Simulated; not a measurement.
# Ca2H2Br2IrRb2F6, revPBE: a self-consistent calculation at fixed positions

Program: an electronic-structure code (development build), plane waves with its own PAW datasets. The cell is a stack of two films. It was generated, and needn't be a real material.

## Input

Lengths are in Å, energies in eV and positions fractional. Keys for the starting density, mixing and convergence are left out.

```yaml
crystal:
  lattice:
    - [7.277402, 0.036489, 0.048024]
    - [-0.02274, -4.451089, -0.017993]
    - [0.06342, 0.038126, 9.285804]
  atoms:
    - { symbol: Ca, position: [0.802391, 0.083419, 0.325083] }
    - { symbol: Ca, position: [0.505576, 0.591509, 0.117489] }
    - { symbol: H, position: [0.652569, 0.61717, 0.305498] }
    - { symbol: H, position: [0.66167, 0.122359, 0.112287] }
    - { symbol: Br, position: [0.331933, 0.110279, 0.318916] }
    - { symbol: Br, position: [0.985133, 0.618414, 0.114708] }
    - { symbol: Ir, position: [0.589779, 0.211857, 0.696517] }
    - { symbol: Rb, position: [0.075352, 0.940397, 0.50801] }
    - { symbol: Rb, position: [0.082418, 0.535327, 0.887567] }
    - { symbol: F, position: [0.818961, 0.987875, 0.790529] }
    - { symbol: F, position: [0.341006, 0.017095, 0.783317] }
    - { symbol: F, position: [0.575465, 0.014984, 0.529104] }
    - { symbol: F, position: [0.805459, 0.494787, 0.606276] }
    - { symbol: F, position: [0.347933, 0.450658, 0.608521] }
    - { symbol: F, position: [0.576855, 0.455462, 0.86149] }
kpoints:
  mp_grid: { grid: [3, 4, 2], shift: [0.5, 0.5, 0.0] }
magnetization:
  spin_polarized: false
scf:
  occupations: { method: cold, width: 0.0143 }
  lower_state_search: "off"
hamiltonian:
  pseudopotentials: { kind: paw }
  xc: revpbe
basis:
  ecutwfc: 420
```

## Result

- Free energy: -32596.6173 eV per cell, -2173.1078 eV per atom (its zero depends on the PAW datasets)
- Energy extrapolated to zero smearing: -32596.6171 eV per cell
- Valence electrons: 113
- k-points at the start of the run: 12
- Spin: not polarised

Electrons near each atom are the smooth valence density's integral over a sphere (radii in Å: Ca 1.40, H 0.66, Br 1.40, Ir 1.40, Rb 1.40, F 0.96). The spheres may overlap, only waves up to 11 Å⁻¹ are summed, and the values aren't ionic charges.

| Atom | Electrons |
|---|---|
| Ca 1 | 8.36 |
| Ca 2 | 8.34 |
| H 3 | 0.66 |
| H 4 | 0.64 |
| Br 5 | 6.17 |
| Br 6 | 6.39 |
| Ir 7 | 16.18 |
| Rb 8 | 7.55 |
| Rb 9 | 7.78 |
| F 10 | 6.62 |
| F 11 | 6.64 |
| F 12 | 6.82 |
| F 13 | 6.64 |
| F 14 | 6.61 |
| F 15 | 6.76 |

Long-wave Fourier components of the smooth valence density, as its integral over the cell times exp(-iG·r), in electrons:

| h k l | d, Å | Re | Im |
|---|---|---|---|
| 0 0 1 | 9.285 | -11.9 | 23.1 |
| 1 0 0 | 7.277 | -17.9 | 13.9 |
| 1 0 1 | 5.765 | -0.50 | -15.2 |
| 1 0 -1 | 5.691 | 7.93 | 8.04 |
| 0 0 2 | 4.643 | -14.0 | -8.28 |
| 0 1 0 | 4.451 | 3.46 | -13.0 |
| 0 1 -1 | 4.026 | -29.9 | 12.4 |
| 0 1 1 | 4.001 | -5.55 | 8.92 |
| 1 0 2 | 3.938 | 13.7 | 3.92 |
| 1 0 -2 | 3.890 | 6.81 | -18.3 |
| 1 -1 0 | 3.814 | -5.96 | -11.9 |
| 1 1 0 | 3.780 | 7.39 | 18.7 |
| 2 0 0 | 3.638 | 6.71 | -3.28 |
| 1 -1 1 | 3.545 | 16.0 | -4.62 |

This state isn't known to be the ground state.
